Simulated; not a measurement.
# NiSnAu6, PBE: a self-consistent calculation at fixed positions

Program: an electronic-structure code (development build), plane waves with its own PAW datasets. The cell is a known structure type with other elements put in, at an estimated volume. It was generated, and needn't be a real material.

## Input

Lengths are in Å, energies in eV and positions fractional. Keys for the starting density, mixing and convergence are left out.

```yaml
crystal:
  lattice:
    - [2.898485, 5.02032, 0.0]
    - [-2.898485, 5.02032, 0.0]
    - [-2.898485, 1.673436, 5.161992]
  atoms:
    - { symbol: Ni, position: [0.5, 0.0, 0.5] }
    - { symbol: Sn, position: [0.0, 0.0, 0.0] }
    - { symbol: Au, position: [0.421, 0.56, 0.249] }
    - { symbol: Au, position: [0.019, 0.172, 0.249] }
    - { symbol: Au, position: [0.809, 0.77, 0.249] }
    - { symbol: Au, position: [0.579, 0.44, 0.751] }
    - { symbol: Au, position: [0.981, 0.828, 0.751] }
    - { symbol: Au, position: [0.191, 0.23, 0.751] }
kpoints:
  mp_grid: { grid: [4, 4, 4], shift: [0.0, 0.0, 0.0] }
magnetization:
  spin_polarized: false
scf:
  occupations: { method: gaussian, width: 0.1292 }
  lower_state_search: "off"
hamiltonian:
  pseudopotentials: { kind: paw }
  xc: pbe
basis:
  ecutwfc: 420
```

## Result

- Free energy: -90748.9662 eV per cell, -11343.6208 eV per atom (its zero depends on the PAW datasets)
- Energy extrapolated to zero smearing: -90748.9567 eV per cell
- Valence electrons: 146
- k-points at the start of the run: 14
- Spin: not polarised

Electrons near each atom are the smooth valence density's integral over a sphere (radii in Å: Ni 1.38, Sn 1.40, Au 1.40). The spheres may overlap, only waves up to 11 Å⁻¹ are summed, and the values aren't ionic charges.

| Atom | Electrons |
|---|---|
| Ni 1 | 17.45 |
| Sn 2 | 14.61 |
| Au 3 | 18.06 |
| Au 4 | 18.06 |
| Au 5 | 18.06 |
| Au 6 | 18.06 |
| Au 7 | 18.06 |
| Au 8 | 18.06 |

Long-wave Fourier components of the smooth valence density, as its integral over the cell times exp(-iG·r), in electrons:

| h k l | d, Å | Re | Im |
|---|---|---|---|
| 0 0 1 | 5.162 | -4.24 | 0.00 |
| 0 1 1 | 4.776 | 9.71 | 0.00 |
| 1 0 0 | 4.776 | 9.71 | 0.00 |
| 1 1 0 | 4.776 | 9.71 | 0.00 |
| 0 1 0 | 4.212 | 16.0 | 0.00 |
| 1 1 1 | 4.212 | 16.0 | 0.00 |
| 1 0 -1 | 4.212 | 16.0 | 0.00 |
| 0 1 2 | 3.066 | 30.0 | 0.00 |
| 1 0 1 | 3.066 | 30.0 | 0.00 |
| 1 1 -1 | 3.066 | 30.0 | 0.00 |
| 1 2 1 | 2.898 | -8.86 | 0.00 |
| 1 -1 -1 | 2.898 | -8.86 | 0.00 |
| 2 1 0 | 2.898 | -8.86 | 0.00 |
| 1 1 2 | 2.636 | -15.5 | 0.00 |

This state isn't known to be the ground state.
